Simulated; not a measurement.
# Re8Ga8Si8, r2SCAN: a self-consistent calculation at fixed positions

Program: an electronic-structure code (development build), plane waves with its own PAW datasets. The cell is strained, with displaced atoms. It was generated, and needn't be a real material.

## Input

Lengths are in Å, energies in eV and positions fractional. Keys for the starting density, mixing and convergence are left out.

```yaml
crystal:
  lattice:
    - [6.433915, 0.005487, 0.006382]
    - [0.005487, 6.452694, -0.026911]
    - [3.225004, -0.031184, 8.140936]
  atoms:
    - { symbol: Re, position: [0.011365, 0.396104, 0.727158] }
    - { symbol: Re, position: [0.01717, 0.879447, 0.695005] }
    - { symbol: Re, position: [0.522631, 0.345001, 0.763722] }
    - { symbol: Re, position: [0.469708, 0.893404, 0.755371] }
    - { symbol: Re, position: [0.520032, 0.128578, 0.270513] }
    - { symbol: Re, position: [0.465018, 0.658582, 0.298989] }
    - { symbol: Re, position: [0.944654, 0.107137, 0.295848] }
    - { symbol: Re, position: [0.933127, 0.619229, 0.254489] }
    - { symbol: Ga, position: [0.151926, 0.117067, 0.919401] }
    - { symbol: Ga, position: [0.145362, 0.618775, 0.922437] }
    - { symbol: Ga, position: [0.674576, 0.181188, 0.901913] }
    - { symbol: Ga, position: [0.660554, 0.630503, 0.938347] }
    - { symbol: Ga, position: [0.359119, 0.345756, 0.061857] }
    - { symbol: Ga, position: [0.348822, 0.863791, 0.08207] }
    - { symbol: Ga, position: [0.826213, 0.348729, 0.084937] }
    - { symbol: Ga, position: [0.798936, 0.851669, 0.094329] }
    - { symbol: Si, position: [0.191448, 0.309999, 0.40194] }
    - { symbol: Si, position: [0.190444, 0.900427, 0.39578] }
    - { symbol: Si, position: [0.684824, 0.406676, 0.402539] }
    - { symbol: Si, position: [0.658955, 0.878466, 0.395066] }
    - { symbol: Si, position: [0.339962, 0.113117, 0.599418] }
    - { symbol: Si, position: [0.361298, 0.664341, 0.592174] }
    - { symbol: Si, position: [0.79127, 0.120047, 0.630064] }
    - { symbol: Si, position: [0.792276, 0.629289, 0.619485] }
kpoints:
  mp_grid: { grid: [3, 3, 3], shift: [0.0, 0.0, 0.5] }
magnetization:
  spin_polarized: false
scf:
  occupations: { method: fermi_dirac, width: 0.0842 }
  lower_state_search: "off"
hamiltonian:
  pseudopotentials: { kind: paw }
  xc: r2scan
basis:
  ecutwfc: 500
```

## Result

- Free energy: -122475.1208 eV per cell, -5103.1300 eV per atom (its zero depends on the PAW datasets)
- Energy extrapolated to zero smearing: -122475.0815 eV per cell
- Valence electrons: 256
- k-points at the start of the run: 14
- Spin: not polarised

Electrons near each atom are the smooth valence density's integral over a sphere (radii in Å: Re 1.40, Ga 1.40, Si 1.40). The spheres may overlap, only waves up to 11 Å⁻¹ are summed, and the values aren't ionic charges.

| Atom | Electrons |
|---|---|
| Re 1 | 13.79 |
| Re 2 | 14.00 |
| Re 3 | 14.34 |
| Re 4 | 14.10 |
| Re 5 | 14.20 |
| Re 6 | 14.21 |
| Re 7 | 13.99 |
| Re 8 | 14.05 |
| Ga 9 | 12.43 |
| Ga 10 | 12.32 |
| Ga 11 | 13.26 |
| Ga 12 | 12.46 |
| Ga 13 | 12.46 |
| Ga 14 | 12.31 |
| Ga 15 | 12.62 |
| Ga 16 | 12.70 |
| Si 17 | 3.70 |
| Si 18 | 4.16 |
| Si 19 | 4.20 |
| Si 20 | 4.69 |
| Si 21 | 3.98 |
| Si 22 | 3.99 |
| Si 23 | 4.35 |
| Si 24 | 3.79 |

Long-wave Fourier components of the smooth valence density, as its integral over the cell times exp(-iG·r), in electrons:

| h k l | d, Å | Re | Im |
|---|---|---|---|
| 0 0 1 | 8.137 | 48.9 | 0.48 |
| 0 1 0 | 6.452 | 4.73 | -2.15 |
| 1 0 1 | 5.987 | 5.48 | 5.53 |
| 1 0 0 | 5.979 | -6.57 | 10.7 |
| 0 1 -1 | 5.077 | -14.8 | -2.29 |
| 0 1 1 | 5.035 | 0.24 | -7.11 |
| 1 1 0 | 4.396 | 2.17 | -4.00 |
| 1 -1 1 | 4.392 | 6.07 | -10.6 |
| 1 1 1 | 4.386 | -5.32 | 3.02 |
| 1 -1 0 | 4.376 | -9.58 | -7.03 |
| 1 0 2 | 4.152 | 1.42 | -17.6 |
| 1 0 -1 | 4.143 | -17.2 | -0.15 |
| 0 0 2 | 4.069 | -30.3 | 7.64 |
| 1 -1 2 | 3.500 | 8.31 | 2.50 |

This state isn't known to be the ground state.
